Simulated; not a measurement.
# Y2Sm2, PBE +U: a self-consistent calculation at fixed positions

Program: an electronic-structure code (development build), plane waves with its own PAW datasets. The cell is a known structure type with other elements put in, at an estimated volume. It was generated, and needn't be a real material.

## Input

Lengths are in Å, energies in eV and positions fractional. Keys for the starting density, mixing and convergence are left out.

```yaml
crystal:
  lattice:
    - [3.84587083, 0.0, 0.0]
    - [0.0, 3.84587083, 0.0]
    - [0.0, 0.0, 7.69174165]
  atoms:
    - { symbol: "Y", position: [0.0, 0.0, 0.0] }
    - { symbol: "Y", position: [0.0, 0.0, 0.5] }
    - { symbol: Sm, position: [0.5, 0.5, 0.25] }
    - { symbol: Sm, position: [0.5, 0.5, 0.75] }
kpoints:
  mp_grid: { grid: [5, 5, 3], shift: [0.5, 0.5, 0.0] }
magnetization:
  spin_polarized: true
scf:
  occupations: { method: fermi_dirac, width: 0.046 }
hamiltonian:
  pseudopotentials: { kind: paw }
  xc: pbe
  hubbard:
    projectors: all-electron-ortho-atomic
    sites: [{ species: Sm, l: f, u_eff: 5.77 }]
basis:
  ecutwfc: 420
```

## Result

- Free energy: -24183.6554 eV per cell, -6045.9138 eV per atom (its zero depends on the PAW datasets)
- Energy extrapolated to zero smearing: -24183.6361 eV per cell
- Valence electrons: 54
- k-points at the start of the run: 38 (the crystal's symmetry wasn't imposed)
- Spin: collinear
- Total spin moment of the cell: about 0.0 μB

Electrons near each atom are the smooth valence density's integral over a sphere (radii in Å: Y 1.40, Sm 1.40). The spheres may overlap, only waves up to 11 Å⁻¹ are summed, and the values aren't ionic charges. The spin moments are the program's own, from other spheres that don't overlap.

| Atom | Electrons | Spin moment, μB |
|---|---|---|
| Y 1 | 8.97 | 0.00 |
| Y 2 | 8.97 | 0.00 |
| Sm 3 | 14.00 | -6.03 |
| Sm 4 | 14.00 | 6.03 |

Long-wave Fourier components of the smooth valence density, as its integral over the cell times exp(-iG·r), in electrons:

| h k l | d, Å | Re | Im |
|---|---|---|---|
| 0 1 0 | 3.846 | -8.15 | 0.00 |
| 1 0 0 | 3.846 | -8.15 | 0.00 |
| 0 0 2 | 3.846 | -8.14 | 0.00 |
| 1 1 0 | 2.719 | 25.2 | 0.00 |
| 1 -1 0 | 2.719 | 25.2 | 0.00 |
| 0 1 2 | 2.719 | 25.2 | 0.00 |
| 0 1 -2 | 2.719 | 25.2 | 0.00 |
| 1 0 2 | 2.719 | 25.2 | 0.00 |
| 1 0 -2 | 2.719 | 25.2 | 0.00 |
| 1 1 2 | 2.220 | -5.59 | 0.00 |
| 1 1 -2 | 2.220 | -5.52 | 0.00 |
| 1 -1 2 | 2.220 | -5.56 | 0.00 |
| 1 -1 -2 | 2.220 | -5.56 | 0.00 |
| 0 2 0 | 1.923 | 15.3 | 0.00 |

This state isn't known to be the ground state. An open f shell has many self-consistent states, and a run often ends in a higher one.
